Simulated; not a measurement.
# AuLu, PBE: a self-consistent calculation at fixed positions

Program: an electronic-structure code (development build), plane waves with its own PAW datasets. The cell matches entry 1510226 of the Crystallography Open Database, at 1.014 times its volume per atom.

## Input

Lengths are in Å, energies in eV and positions fractional. Keys for the starting density, mixing and convergence are left out.

```yaml
crystal:
  lattice:
    - [3.511503, 0.0, 0.0]
    - [0.0, 3.511503, 0.0]
    - [0.0, 0.0, 3.511503]
  atoms:
    - { symbol: Au, position: [0.0, 0.0, 0.0] }
    - { symbol: Lu, position: [0.5, 0.5, 0.5] }
kpoints:
  mp_grid: { grid: [5, 5, 5], shift: [0.5, 0.5, 0.5] }
magnetization:
  spin_polarized: false
scf:
  occupations: { method: fermi_dirac }
  lower_state_search: "off"
hamiltonian:
  pseudopotentials: { kind: paw }
  xc: pbe
basis:
  ecutwfc: 420
```

## Result

- Free energy: -27883.4217 eV per cell, -13941.7109 eV per atom (its zero depends on the PAW datasets)
- Energy extrapolated to zero smearing: -27883.3968 eV per cell
- Valence electrons: 44
- k-points at the start of the run: 10
- Spin: not polarised

Electrons near each atom are the smooth valence density's integral over a sphere (radii in Å: Au 1.40, Lu 1.40). The spheres may overlap, only waves up to 11 Å⁻¹ are summed, and the values aren't ionic charges.

| Atom | Electrons |
|---|---|
| Au 1 | 17.90 |
| Lu 2 | 22.84 |

Long-wave Fourier components of the smooth valence density, as its integral over the cell times exp(-iG·r), in electrons:

| h k l | d, Å | Re | Im |
|---|---|---|---|
| 0 0 1 | 3.511 | -5.36 | 0.00 |
| 0 1 0 | 3.511 | -5.36 | 0.00 |
| 1 0 0 | 3.511 | -5.36 | 0.00 |
| 0 1 1 | 2.483 | 24.7 | 0.00 |
| 0 1 -1 | 2.483 | 24.7 | 0.00 |
| 1 0 1 | 2.483 | 24.7 | 0.00 |
| 1 0 -1 | 2.483 | 24.7 | 0.00 |
| 1 1 0 | 2.483 | 24.7 | 0.00 |
| 1 -1 0 | 2.483 | 24.7 | 0.00 |
| 1 1 1 | 2.027 | -5.68 | 0.00 |
| 1 1 -1 | 2.027 | -5.68 | 0.00 |
| 1 -1 1 | 2.027 | -5.68 | 0.00 |
| 1 -1 -1 | 2.027 | -5.68 | 0.00 |
| 0 0 2 | 1.756 | 16.3 | 0.00 |

This state isn't known to be the ground state.
